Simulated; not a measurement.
# Cu2Se2, PBE +U: a self-consistent calculation at fixed positions

Program: an electronic-structure code (development build), plane waves with its own PAW datasets. The cell is a known structure type with other elements put in, at an estimated volume. It was generated, and needn't be a real material.

## Input

Lengths are in Å, energies in eV and positions fractional. Keys for the starting density, mixing and convergence are left out.

```yaml
crystal:
  lattice:
    - [5.36585359, 2.6829268, 2.6829268]
    - [2.6829268, 5.36585359, 2.6829268]
    - [2.6829268, 2.6829268, 5.36585359]
  atoms:
    - { symbol: Cu, position: [0.0, 0.0, 0.0], spin: 1.0 }
    - { symbol: Cu, position: [0.5, 0.5, 0.5], spin: -1.0 }
    - { symbol: Se, position: [0.25, 0.25, 0.25] }
    - { symbol: Se, position: [0.75, 0.75, 0.75] }
kpoints:
  mp_grid: { grid: [6, 6, 6], shift: [0.5, 0.5, 0.5] }
magnetization:
  spin_polarized: true
scf:
  occupations: { method: gaussian, width: 0.0631 }
hamiltonian:
  pseudopotentials: { kind: paw }
  xc: pbe
  hubbard:
    projectors: all-electron-ortho-atomic
    sites: [{ species: Cu, l: d, u_eff: 2.59 }]
basis:
  ecutwfc: 420
```

## Result

- Free energy: -24187.7371 eV per cell, -6046.9343 eV per atom (its zero depends on the PAW datasets)
- Energy extrapolated to zero smearing: -24187.7349 eV per cell
- Valence electrons: 70
- k-points at the start of the run: 28
- Spin: collinear, with every site's spin moment under 0.01 μB

Electrons near each atom are the smooth valence density's integral over a sphere (radii in Å: Cu 1.40, Se 1.40). The spheres may overlap, only waves up to 11 Å⁻¹ are summed, and the values aren't ionic charges.

| Atom | Electrons |
|---|---|
| Cu 1 | 18.36 |
| Cu 2 | 18.36 |
| Se 3 | 14.97 |
| Se 4 | 14.97 |

Long-wave Fourier components of the smooth valence density, as the integral over the cell of the density times exp(-iG·r), in electrons:

| h k l | d, Å | Re | Im |
|---|---|---|---|
| 2 2 2 | 3.098 | 7.34 | 0.00 |
| 0 1 1 | 3.098 | 7.39 | 0.00 |
| 1 0 1 | 3.098 | 7.39 | 0.00 |
| 1 1 0 | 3.098 | 7.39 | 0.00 |
| 1 1 2 | 2.683 | 47.6 | 0.00 |
| 1 2 1 | 2.683 | 47.6 | 0.00 |
| 2 1 1 | 2.683 | 47.6 | 0.00 |
| 3 3 2 | 1.897 | 36.6 | 0.00 |
| 2 3 3 | 1.897 | 36.6 | 0.00 |
| 3 2 3 | 1.897 | 36.6 | 0.00 |
| 0 1 -1 | 1.897 | 36.6 | 0.00 |
| 1 0 -1 | 1.897 | 36.6 | 0.00 |
| 1 -1 0 | 1.897 | 36.6 | 0.00 |
| 3 4 3 | 1.618 | 6.50 | 0.00 |

This state isn't known to be the ground state.
